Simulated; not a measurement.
# Br6Ti2Cs2, r2SCAN: a self-consistent calculation at fixed positions

Program: an electronic-structure code (development build), plane waves with its own PAW datasets. The cell is strained, with displaced atoms. It was generated, and needn't be a real material.

## Input

Lengths are in Å, energies in eV and positions fractional. Keys for the starting density, mixing and convergence are left out.

```yaml
crystal:
  lattice:
    - [3.757515, 6.472875, 0.103348]
    - [-3.55098, 6.353632, 0.038658]
    - [0.053713, 0.068076, 6.231677]
  atoms:
    - { symbol: Br, position: [0.190237, 0.155233, 0.272266] }
    - { symbol: Br, position: [0.829615, 0.329327, 0.748234] }
    - { symbol: Br, position: [0.688224, 0.159472, 0.258393] }
    - { symbol: Br, position: [0.862268, 0.836898, 0.739636] }
    - { symbol: Br, position: [0.157351, 0.693407, 0.247124] }
    - { symbol: Br, position: [0.357358, 0.82397, 0.747246] }
    - { symbol: Ti, position: [0.98969, 0.006229, 0.976596] }
    - { symbol: Ti, position: [0.014832, 0.988294, 0.523121] }
    - { symbol: Cs, position: [0.331808, 0.325601, 0.753721] }
    - { symbol: Cs, position: [0.696042, 0.673635, 0.268143] }
kpoints:
  mp_grid: { grid: [3, 3, 3], shift: [0.0, 0.0, 0.5] }
magnetization:
  spin_polarized: false
scf:
  occupations: { method: fermi_dirac, width: 0.0491 }
  lower_state_search: "off"
hamiltonian:
  pseudopotentials: { kind: paw }
  xc: r2scan
basis:
  ecutwfc: 500
```

## Result

- Free energy: -33152.6079 eV per cell, -3315.2608 eV per atom (its zero depends on the PAW datasets)
- Energy extrapolated to zero smearing: -33152.5629 eV per cell
- Valence electrons: 84
- k-points at the start of the run: 14
- Spin: not polarised

Electrons near each atom are the smooth valence density's integral over a sphere (radii in Å: Br 1.40, Ti 1.40, Cs 1.40). The spheres may overlap, only waves up to 11 Å⁻¹ are summed, and the values aren't ionic charges.

| Atom | Electrons |
|---|---|
| Br 1 | 6.16 |
| Br 2 | 6.24 |
| Br 3 | 6.19 |
| Br 4 | 6.34 |
| Br 5 | 6.23 |
| Br 6 | 6.17 |
| Ti 7 | 10.97 |
| Ti 8 | 11.06 |
| Cs 9 | 6.69 |
| Cs 10 | 6.69 |

Long-wave Fourier components of the smooth valence density, as the integral over the cell of the density times exp(-iG·r), in electrons:

| h k l | d, Å | Re | Im |
|---|---|---|---|
| 1 0 0 | 6.436 | 21.3 | 0.25 |
| 1 1 0 | 6.410 | 19.9 | 0.72 |
| 0 1 0 | 6.261 | 21.8 | 1.12 |
| 0 0 1 | 6.230 | -2.16 | 3.11 |
| 1 0 1 | 4.535 | 1.43 | 2.62 |
| 1 1 1 | 4.516 | 0.15 | 4.91 |
| 0 1 -1 | 4.425 | -2.09 | -2.65 |
| 1 1 -1 | 4.420 | 1.13 | -2.45 |
| 1 0 -1 | 4.420 | -1.63 | -0.85 |
| 0 1 1 | 4.407 | 1.13 | 0.44 |
| 2 1 0 | 3.741 | 17.6 | 2.81 |
| 1 -1 0 | 3.652 | 17.1 | -2.07 |
| 1 2 0 | 3.638 | 17.2 | 1.09 |
| 2 1 1 | 3.247 | -1.90 | 4.30 |

This state isn't known to be the ground state.
